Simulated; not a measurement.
# Cs2AgAuCl6, PBE: a self-consistent calculation at fixed positions

Program: an electronic-structure code (development build), plane waves with its own PAW datasets. The cell is strained, with displaced atoms. It was generated, and needn't be a real material.

## Input

Lengths are in Å, energies in eV and positions fractional. Keys for the starting density, mixing and convergence are left out.

```yaml
crystal:
  lattice:
    - [-0.028111, 5.17924, 5.191286]
    - [5.209915, -0.064524, 5.227699]
    - [5.187455, 5.193192, -0.042064]
  atoms:
    - { symbol: Cs, position: [0.246236, 0.250802, 0.248347] }
    - { symbol: Cs, position: [0.748808, 0.758239, 0.746258] }
    - { symbol: Ag, position: [0.505795, 0.49926, 0.498801] }
    - { symbol: Au, position: [0.006238, 0.999091, 0.005205] }
    - { symbol: Cl, position: [0.766202, 0.248471, 0.230743] }
    - { symbol: Cl, position: [0.254768, 0.751397, 0.240743] }
    - { symbol: Cl, position: [0.239386, 0.769112, 0.752039] }
    - { symbol: Cl, position: [0.760738, 0.250147, 0.758539] }
    - { symbol: Cl, position: [0.228666, 0.249151, 0.760637] }
    - { symbol: Cl, position: [0.75522, 0.76171, 0.248246] }
kpoints:
  mp_grid: { grid: [3, 3, 3], shift: [0.0, 0.0, 0.5] }
magnetization:
  spin_polarized: false
scf:
  occupations: { method: fermi_dirac }
  lower_state_search: "off"
hamiltonian:
  pseudopotentials: { kind: paw }
  xc: pbe
basis:
  ecutwfc: 420
```

## Result

- Free energy: -38568.8266 eV per cell, -3856.8827 eV per atom (its zero depends on the PAW datasets)
- Energy extrapolated to zero smearing: -38568.7732 eV per cell
- Valence electrons: 98
- k-points at the start of the run: 14
- Spin: not polarised

Electrons near each atom are the smooth valence density's integral over a sphere (radii in Å: Cs 1.40, Ag 1.40, Au 1.40, Cl 1.28). The spheres may overlap, only waves up to 11 Å⁻¹ are summed, and the values aren't ionic charges.

| Atom | Electrons |
|---|---|
| Cs 1 | 6.68 |
| Cs 2 | 6.68 |
| Ag 3 | 17.82 |
| Au 4 | 17.71 |
| Cl 5 | 6.20 |
| Cl 6 | 6.19 |
| Cl 7 | 6.18 |
| Cl 8 | 6.18 |
| Cl 9 | 6.19 |
| Cl 10 | 6.18 |

Long-wave Fourier components of the smooth valence density, as the integral over the cell of the density times exp(-iG·r), in electrons:

| h k l | d, Å | Re | Im |
|---|---|---|---|
| 0 1 0 | 6.076 | 1.25 | -0.05 |
| 0 0 1 | 6.041 | 1.48 | -0.63 |
| 1 0 0 | 6.019 | 1.97 | 0.00 |
| 1 1 1 | 5.976 | 1.69 | -0.73 |
| 1 1 0 | 5.230 | 31.4 | -2.50 |
| 1 0 1 | 5.218 | 31.3 | -0.81 |
| 0 1 1 | 5.213 | 31.4 | -0.81 |
| 0 1 -1 | 3.722 | 27.3 | -0.76 |
| 1 -1 0 | 3.706 | 27.3 | -0.01 |
| 1 0 -1 | 3.694 | 27.4 | -1.24 |
| 1 2 1 | 3.690 | 27.3 | -0.73 |
| 1 1 2 | 3.670 | 27.1 | -1.62 |
| 2 1 1 | 3.666 | 27.1 | -1.89 |
| 1 -1 1 | 3.168 | -1.10 | -0.43 |

This state isn't known to be the ground state.
